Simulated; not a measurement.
# PtF2, B3LYP: a self-consistent calculation at fixed positions

Program: an electronic-structure code (development build), plane waves with its own PAW datasets. The cell is a known structure type with other elements put in, at an estimated volume. It was generated, and needn't be a real material.

## Input

Lengths are in Å, energies in eV and positions fractional. Keys for the starting density, mixing and convergence are left out.

```yaml
crystal:
  lattice:
    - [1.542785, 2.672182, 0.0]
    - [-1.542785, 2.672182, 0.0]
    - [0.0, 0.0, 4.002486]
  atoms:
    - { symbol: Pt, position: [0.0, 0.0, 0.0] }
    - { symbol: F, position: [0.3333, 0.3334, 0.25] }
    - { symbol: F, position: [0.6667, 0.6666, 0.75] }
kpoints:
  mp_grid: { grid: [4, 4, 3], shift: [0, 0, 0] }
magnetization:
  spin_polarized: false
scf:
  occupations: { method: fermi_dirac }
hamiltonian:
  pseudopotentials: { kind: paw }
  xc: b3lyp
basis:
  ecutwfc: 420
```

## Result

The hybrid ran on the mesh above. Its free energy and density were then corrected to a 7×7×5 mesh, by adding the change that a BLYP run showed between the two meshes.

- Free energy: -14152.2490 eV per cell, -4717.4163 eV per atom (its zero depends on the PAW datasets)
- Valence electrons: 32
- k-points at the start of the run: 17
- Spin: not polarised

Electrons near each atom are the smooth valence density's integral over a sphere (radii in Å: Pt 1.40, F 0.96). The spheres may overlap, only waves up to 11 Å⁻¹ are summed, and the values aren't ionic charges.

| Atom | Electrons |
|---|---|
| Pt 1 | 17.35 |
| F 2 | 6.82 |
| F 3 | 6.82 |

Long-wave Fourier components of the smooth valence density, as its integral over the cell times exp(-iG·r), in electrons:

| h k l | d, Å | Re | Im |
|---|---|---|---|
| 0 0 1 | 4.003 | 13.2 | 0.00 |
| 0 1 0 | 2.672 | 4.66 | 0.00 |
| 1 0 0 | 2.672 | 4.65 | 0.00 |
| 1 1 0 | 2.672 | 4.65 | 0.00 |
| 0 1 1 | 2.222 | 0.07 | 0.00 |
| 0 1 -1 | 2.222 | 15.4 | 0.00 |
| 1 0 1 | 2.222 | 0.07 | 0.00 |
| 1 0 -1 | 2.222 | 15.3 | 0.00 |
| 1 1 1 | 2.222 | 15.3 | 0.00 |
| 1 1 -1 | 2.222 | 0.07 | 0.00 |
| 0 0 2 | 2.001 | -1.38 | 0.00 |
| 0 1 2 | 1.602 | 6.97 | 0.00 |
| 0 1 -2 | 1.602 | 7.00 | 0.00 |
| 1 0 2 | 1.602 | 6.99 | 0.00 |

This state isn't known to be the ground state.
